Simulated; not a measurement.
# Gd2S4, PBE: a self-consistent calculation at fixed positions

Program: an electronic-structure code (development build), plane waves with its own PAW datasets. The cell matches entry 4343635 of the Crystallography Open Database, at 1.021 times its volume per atom.

## Input

Lengths are in Å, energies in eV and positions fractional. Keys for the starting density, mixing and convergence are left out.

```yaml
crystal:
  lattice:
    - [0.0, 3.967971, 3.967971]
    - [3.967971, 0.0, 3.967971]
    - [3.967971, 3.967971, 0.0]
  atoms:
    - { symbol: Gd, position: [0.0, 0.0, 0.0] }
    - { symbol: Gd, position: [0.25, 0.25, 0.25] }
    - { symbol: S, position: [0.625, 0.625, 0.625] }
    - { symbol: S, position: [0.125, 0.625, 0.625] }
    - { symbol: S, position: [0.625, 0.625, 0.125] }
    - { symbol: S, position: [0.625, 0.125, 0.625] }
kpoints:
  mp_grid: { grid: [4, 4, 4], shift: [0.0, 0.0, 0.0] }
magnetization:
  spin_polarized: false
scf:
  occupations: { method: fermi_dirac }
  lower_state_search: "off"
hamiltonian:
  pseudopotentials: { kind: paw }
  xc: pbe
basis:
  ecutwfc: 420
```

## Result

- Free energy: -22261.2189 eV per cell, -3710.2031 eV per atom (its zero depends on the PAW datasets)
- Energy extrapolated to zero smearing: -22260.3781 eV per cell
- Valence electrons: 60
- k-points at the start of the run: 8
- Spin: not polarised

Electrons near each atom are the smooth valence density's integral over a sphere (radii in Å: Gd 1.40, S 1.32). The spheres may overlap, only waves up to 11 Å⁻¹ are summed, and the values aren't ionic charges.

| Atom | Electrons |
|---|---|
| Gd 1 | 15.81 |
| Gd 2 | 15.81 |
| S 3 | 5.15 |
| S 4 | 5.15 |
| S 5 | 5.15 |
| S 6 | 5.15 |

Long-wave Fourier components of the smooth valence density, as its integral over the cell times exp(-iG·r), in electrons:

| h k l | d, Å | Re | Im |
|---|---|---|---|
| 0 1 0 | 4.582 | 7.78 | -7.78 |
| 1 0 0 | 4.582 | 7.78 | -7.78 |
| 0 0 1 | 4.582 | 7.78 | -7.78 |
| 1 1 1 | 4.582 | 7.78 | 7.78 |
| 0 1 -1 | 2.806 | 19.8 | 0.00 |
| 1 0 -1 | 2.806 | 19.8 | 0.00 |
| 1 2 1 | 2.806 | 19.8 | 0.00 |
| 1 -1 0 | 2.806 | 19.8 | 0.00 |
| 2 1 1 | 2.806 | 19.8 | 0.00 |
| 1 1 2 | 2.806 | 19.8 | 0.00 |
| 0 2 1 | 2.393 | 10.8 | 10.8 |
| 1 1 -1 | 2.393 | 10.8 | -10.8 |
| 1 2 0 | 2.393 | 10.8 | 10.8 |
| 1 -1 1 | 2.393 | 10.8 | -10.8 |

This state isn't known to be the ground state.
